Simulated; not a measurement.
# O6ReBa2, PBE: a self-consistent calculation at fixed positions

Program: an electronic-structure code (development build), plane waves with its own PAW datasets. The cell is a crystal's, with a point defect. It was generated, and needn't be a real material.

## Input

Lengths are in Å, energies in eV and positions fractional. Keys for the starting density, mixing and convergence are left out.

```yaml
crystal:
  lattice:
    - [0.129597, 4.151018, 4.090234]
    - [4.37011, 0.041132, 4.178699]
    - [4.403632, 4.273004, 0.00761]
  atoms:
    - { symbol: O, position: [0.750362, 0.245845, 0.257195] }
    - { symbol: O, position: [0.257128, 0.748839, 0.247316] }
    - { symbol: O, position: [0.245108, 0.749744, 0.760221] }
    - { symbol: O, position: [0.75007, 0.23949, 0.764784] }
    - { symbol: O, position: [0.253108, 0.244215, 0.744302] }
    - { symbol: O, position: [0.756847, 0.754097, 0.250763] }
    - { symbol: Re, position: [0.003339, 0.993533, 0.997757] }
    - { symbol: Ba, position: [0.251483, 0.246309, 0.254603] }
    - { symbol: Ba, position: [0.746146, 0.756541, 0.743417] }
kpoints:
  mp_grid: { grid: [4, 4, 4], shift: [0.0, 0.5, 0.0] }
magnetization:
  spin_polarized: false
scf:
  occupations: { method: fermi_dirac }
  lower_state_search: "off"
hamiltonian:
  pseudopotentials: { kind: paw }
  xc: pbe
basis:
  ecutwfc: 420
```

## Result

- Free energy: -26172.7672 eV per cell, -2908.0852 eV per atom (its zero depends on the PAW datasets)
- Energy extrapolated to zero smearing: -26172.6503 eV per cell
- Valence electrons: 71
- k-points at the start of the run: 32
- Spin: not polarised

Electrons near each atom are the smooth valence density's integral over a sphere (radii in Å: O 0.95, Re 1.40, Ba 1.40). The spheres may overlap, only waves up to 11 Å⁻¹ are summed, and the values aren't ionic charges.

| Atom | Electrons |
|---|---|
| O 1 | 5.45 |
| O 2 | 5.47 |
| O 3 | 5.50 |
| O 4 | 5.50 |
| O 5 | 5.48 |
| O 6 | 5.51 |
| Re 7 | 13.56 |
| Ba 8 | 7.33 |
| Ba 9 | 7.33 |

Long-wave Fourier components of the smooth valence density, as its integral over the cell times exp(-iG·r), in electrons:

| h k l | d, Å | Re | Im |
|---|---|---|---|
| 1 1 1 | 4.928 | 12.3 | 0.36 |
| 0 0 1 | 4.920 | 11.3 | 0.12 |
| 0 1 0 | 4.871 | 12.4 | 0.47 |
| 1 0 0 | 4.734 | 10.9 | -0.23 |
| 0 1 1 | 4.319 | 9.90 | 1.25 |
| 1 0 1 | 4.189 | 10.0 | -0.18 |
| 1 1 0 | 4.129 | 10.0 | 0.93 |
| 1 1 2 | 3.067 | 6.27 | 1.82 |
| 1 2 1 | 3.020 | 6.07 | 0.85 |
| 0 1 -1 | 2.970 | 5.85 | 0.15 |
| 1 0 -1 | 2.950 | 5.67 | -0.33 |
| 1 -1 0 | 2.950 | 5.65 | -0.18 |
| 2 1 1 | 2.912 | 5.56 | 0.84 |
| 1 2 2 | 2.627 | 7.57 | 0.65 |

This state isn't known to be the ground state.
